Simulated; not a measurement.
# Re2Li4O6, r2SCAN: a self-consistent calculation at fixed positions

Program: an electronic-structure code (development build), plane waves with its own PAW datasets. The cell matches entry 1529747 of the Crystallography Open Database, at 0.989 times its volume per atom.

## Input

Lengths are in Å, energies in eV and positions fractional. Keys for the starting density, mixing and convergence are left out.

```yaml
crystal:
  lattice:
    - [2.47617912, 1.42961973, 4.91074572]
    - [-2.47617912, 1.42961973, 4.91074572]
    - [0.0, -2.85924942, 4.91074572]
  atoms:
    - { symbol: Re, position: [0.0, 0.0, 0.0] }
    - { symbol: Re, position: [0.5, 0.5, 0.5] }
    - { symbol: Li, position: [0.312, 0.312, 0.312] }
    - { symbol: Li, position: [0.812, 0.812, 0.812] }
    - { symbol: Li, position: [0.169, 0.169, 0.169] }
    - { symbol: Li, position: [0.669, 0.669, 0.669] }
    - { symbol: O, position: [0.8971, 0.6051, 0.2631] }
    - { symbol: O, position: [0.2631, 0.8971, 0.6051] }
    - { symbol: O, position: [0.6051, 0.2631, 0.8971] }
    - { symbol: O, position: [0.7631, 0.1051, 0.3971] }
    - { symbol: O, position: [0.1051, 0.3971, 0.7631] }
    - { symbol: O, position: [0.3971, 0.7631, 0.1051] }
kpoints:
  mp_grid: { grid: [5, 5, 5], shift: [0.0, 0.0, 0.0] }
magnetization:
  spin_polarized: false
scf:
  occupations: { method: fermi_dirac }
  lower_state_search: "off"
hamiltonian:
  pseudopotentials: { kind: paw }
  xc: r2scan
basis:
  ecutwfc: 500
```

## Result

- Free energy: -25998.7738 eV per cell, -2166.5645 eV per atom (its zero depends on the PAW datasets)
- Energy extrapolated to zero smearing: -25998.6661 eV per cell
- Valence electrons: 78
- k-points at the start of the run: 19
- Spin: not polarised

Electrons near each atom are the smooth valence density's integral over a sphere (radii in Å: Re 1.40, Li 1.40, O 0.95). The spheres may overlap, only waves up to 11 Å⁻¹ are summed, and the values aren't ionic charges.

| Atom | Electrons |
|---|---|
| Re 1 | 14.14 |
| Re 2 | 14.14 |
| Li 3 | 3.80 |
| Li 4 | 3.80 |
| Li 5 | 3.95 |
| Li 6 | 3.95 |
| O 7 | 5.81 |
| O 8 | 5.81 |
| O 9 | 5.81 |
| O 10 | 5.81 |
| O 11 | 5.81 |
| O 12 | 5.81 |

Long-wave Fourier components of the smooth valence density, as its integral over the cell times exp(-iG·r), in electrons:

| h k l | d, Å | Re | Im |
|---|---|---|---|
| 1 1 0 | 3.706 | 16.4 | -1.60 |
| 0 1 1 | 3.706 | 16.4 | -1.60 |
| 1 0 1 | 3.706 | 16.4 | -1.60 |
| 1 2 1 | 2.794 | 11.5 | -0.85 |
| 2 1 1 | 2.794 | 11.5 | -0.85 |
| 1 1 2 | 2.794 | 11.5 | -0.85 |
| 0 1 -1 | 2.476 | 8.29 | 0.00 |
| 1 0 -1 | 2.476 | 8.29 | 0.00 |
| 1 -1 0 | 2.476 | 8.29 | 0.00 |
| 2 2 2 | 2.455 | -4.16 | 6.70 |
| 1 2 0 | 2.211 | 17.5 | -1.69 |
| 0 2 1 | 2.211 | -17.5 | 1.69 |
| 2 1 0 | 2.211 | -17.5 | 1.69 |
| 0 1 2 | 2.211 | 17.5 | -1.69 |

This state isn't known to be the ground state.
